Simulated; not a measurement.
# Mo4O12, a composed functional +U: a self-consistent calculation at fixed positions

Program: an electronic-structure code (development build), plane waves with its own PAW datasets. The cell is strained, with displaced atoms. It was generated, and needn't be a real material.

## Input

Lengths are in Å, energies in eV and positions fractional. Keys for the starting density, mixing and convergence are left out.

```yaml
crystal:
  lattice:
    - [3.969464, 0.002675, -0.033472]
    - [0.009357, 14.010256, 0.115064]
    - [-0.031231, 0.030693, 3.71373]
  atoms:
    - { symbol: Mo, position: [0.094201, 0.103478, 0.252454] }
    - { symbol: Mo, position: [0.914141, 0.903494, 0.761313] }
    - { symbol: Mo, position: [0.583059, 0.397549, 0.75334] }
    - { symbol: Mo, position: [0.416593, 0.598672, 0.259788] }
    - { symbol: O, position: [0.041946, 0.223207, 0.238999] }
    - { symbol: O, position: [0.964963, 0.781676, 0.758974] }
    - { symbol: O, position: [0.538567, 0.279084, 0.751876] }
    - { symbol: O, position: [0.483079, 0.722878, 0.26611] }
    - { symbol: O, position: [0.522722, 0.095118, 0.252935] }
    - { symbol: O, position: [0.491541, 0.912553, 0.744319] }
    - { symbol: O, position: [0.018464, 0.416804, 0.744654] }
    - { symbol: O, position: [0.985859, 0.590223, 0.253879] }
    - { symbol: O, position: [0.49797, 0.439209, 0.246189] }
    - { symbol: O, position: [0.482439, 0.56264, 0.752021] }
    - { symbol: O, position: [0.996213, 0.064173, 0.762734] }
    - { symbol: O, position: [0.004384, 0.932859, 0.254008] }
kpoints:
  mp_grid: { grid: [5, 2, 5], shift: [0.5, 0.5, 0.0] }
magnetization:
  spin_polarized: false
scf:
  occupations: { method: methfessel_paxton, width: 0.2341 }
  lower_state_search: "off"
hamiltonian:
  pseudopotentials: { kind: paw }
  xc: { exchange: rpw86, correlation: none }
  hubbard:
    projectors: all-electron-ortho-atomic
    sites: [{ species: Mo, l: d, u: 2.81, j: 0.82 }]
basis:
  ecutwfc: 420
```

## Result

- Free energy: -26530.9412 eV per cell, -1658.1838 eV per atom (its zero depends on the PAW datasets)
- Energy extrapolated to zero smearing: -26530.9412 eV per cell
- Valence electrons: 128
- k-points at the start of the run: 25
- Spin: not polarised

Electrons near each atom are the smooth valence density's integral over a sphere (radii in Å: Mo 1.40, O 0.95). The spheres may overlap, only waves up to 11 Å⁻¹ are summed, and the values aren't ionic charges.

| Atom | Electrons |
|---|---|
| Mo 1 | 13.98 |
| Mo 2 | 14.10 |
| Mo 3 | 13.91 |
| Mo 4 | 13.84 |
| O 5 | 5.71 |
| O 6 | 5.65 |
| O 7 | 5.73 |
| O 8 | 5.60 |
| O 9 | 5.80 |
| O 10 | 5.83 |
| O 11 | 5.75 |
| O 12 | 5.79 |
| O 13 | 5.80 |
| O 14 | 5.82 |
| O 15 | 5.80 |
| O 16 | 5.82 |

Eigenvalues of the Hubbard occupation matrices (for one spin):

- Mo 1 4d: 0.36 0.39 0.40 0.41 0.42
- Mo 2 4d: 0.35 0.39 0.40 0.41 0.42
- Mo 3 4d: 0.36 0.38 0.40 0.41 0.42
- Mo 4 4d: 0.35 0.38 0.40 0.41 0.42

Long-wave Fourier components of the smooth valence density, as the integral over the cell of the density times exp(-iG·r), in electrons:

| h k l | d, Å | Re | Im |
|---|---|---|---|
| 0 1 0 | 14.009 | -0.17 | -0.54 |
| 0 2 0 | 7.004 | 19.1 | -0.09 |
| 0 3 0 | 4.670 | -1.65 | 1.06 |
| 1 0 0 | 3.969 | -0.47 | -0.29 |
| 1 1 0 | 3.820 | 29.3 | 1.16 |
| 1 -1 0 | 3.817 | 30.7 | 0.47 |
| 0 0 1 | 3.713 | 0.21 | 0.01 |
| 0 1 1 | 3.604 | 1.04 | -0.39 |
| 0 1 -1 | 3.575 | 0.95 | -1.31 |
| 0 4 0 | 3.502 | -25.5 | 1.02 |
| 1 2 0 | 3.455 | -16.2 | -0.41 |
| 1 -2 0 | 3.451 | 16.8 | -0.98 |
| 0 2 1 | 3.303 | -40.8 | 2.31 |
| 0 2 -1 | 3.258 | 40.4 | -0.22 |

This state isn't known to be the ground state.
